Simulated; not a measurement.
# Bi2O4NdBr, LDA +U: a self-consistent calculation at fixed positions

Program: an electronic-structure code (development build), plane waves with its own PAW datasets. The cell is a known structure type with other elements put in, then strained and with its atoms displaced. It was generated, and needn't be a real material.

## Input

Lengths are in Å, energies in eV and positions fractional. Keys for the starting density, mixing and convergence are left out.

```yaml
crystal:
  lattice:
    - [4.017655, 0.105364, -0.032827]
    - [0.105364, 3.96547, 0.065512]
    - [-0.077639, 0.15494, 9.254035]
  atoms:
    - { symbol: Bi, position: [0.497366, 0.500412, 0.726145] }
    - { symbol: Bi, position: [0.507701, 0.492243, 0.274847] }
    - { symbol: O, position: [0.498353, 0.012927, 0.839333] }
    - { symbol: O, position: [0.984533, 0.488885, 0.843135] }
    - { symbol: O, position: [0.496941, 0.995715, 0.149549] }
    - { symbol: O, position: [0.997914, 0.483331, 0.153213] }
    - { symbol: Nd, position: [0.015141, 0.017088, 0.999498], spin: 2.25 }
    - { symbol: Br, position: [0.97527, 0.996852, 0.494389] }
kpoints:
  mp_grid: { grid: [5, 5, 2], shift: [0.5, 0.5, 0.5] }
magnetization:
  spin_polarized: true
  magnetic_field: -17.7
scf:
  occupations: { method: fermi_dirac, width: 0.0214 }
hamiltonian:
  pseudopotentials: { kind: paw }
  xc: lda
  hubbard:
    projectors: all-electron-ortho-atomic
    sites: [{ species: Nd, l: f, u: 4.22, j: 0.55 }]
basis:
  ecutwfc: 420
```

## Result

- Free energy: -36235.7251 eV per cell, -4529.4656 eV per atom (its zero depends on the PAW datasets)
- Energy extrapolated to zero smearing: -36235.7251 eV per cell
- Valence electrons: 75
- k-points at the start of the run: 25
- Spin: collinear
- Total spin moment of the cell: about -3.0 μB

Electrons near each atom are the smooth valence density's integral over a sphere (radii in Å: Bi 1.40, O 0.95, Nd 1.40, Br 1.40). The spheres may overlap, only waves up to 11 Å⁻¹ are summed, and the values aren't ionic charges. The spin moments are the program's own, from other spheres that don't overlap.

| Atom | Electrons | Spin moment, μB |
|---|---|---|
| Bi 1 | 12.71 | 0.00 |
| Bi 2 | 12.64 | 0.00 |
| O 3 | 5.64 | 0.01 |
| O 4 | 5.64 | 0.01 |
| O 5 | 5.63 | 0.01 |
| O 6 | 5.62 | 0.01 |
| Nd 7 | 11.53 | -2.87 |
| Br 8 | 6.02 | 0.00 |

Eigenvalues of the Hubbard occupation matrices (spin up; spin down):

- Nd 7 4f: 0.01 0.01 0.01 0.01 0.01 0.01 0.03; 0.01 0.01 0.02 0.04 1.00 1.00 1.00

Long-wave Fourier components of the smooth valence density, as its integral over the cell times exp(-iG·r), in electrons:

| h k l | d, Å | Re | Im |
|---|---|---|---|
| 0 0 1 | 9.249 | 15.2 | 0.13 |
| 0 0 2 | 4.625 | -14.2 | 0.15 |
| 1 0 0 | 4.013 | -6.87 | 0.57 |
| 0 1 0 | 3.960 | -6.77 | -2.47 |
| 1 0 -1 | 3.706 | 7.02 | -0.91 |
| 0 1 1 | 3.686 | 7.03 | -1.54 |
| 1 0 1 | 3.658 | 7.45 | -1.47 |
| 0 1 -1 | 3.596 | 7.25 | -1.47 |
| 0 0 3 | 3.083 | -6.89 | -1.58 |
| 0 1 2 | 3.059 | 25.3 | 0.09 |
| 1 0 -2 | 3.058 | 25.4 | -0.85 |
| 1 0 2 | 3.004 | 23.7 | -0.23 |
| 0 1 -2 | 2.959 | 23.4 | 0.12 |
| 1 1 0 | 2.897 | 6.26 | -1.84 |

This state isn't known to be the ground state. An open f shell has many self-consistent states, and a run often ends in a higher one.
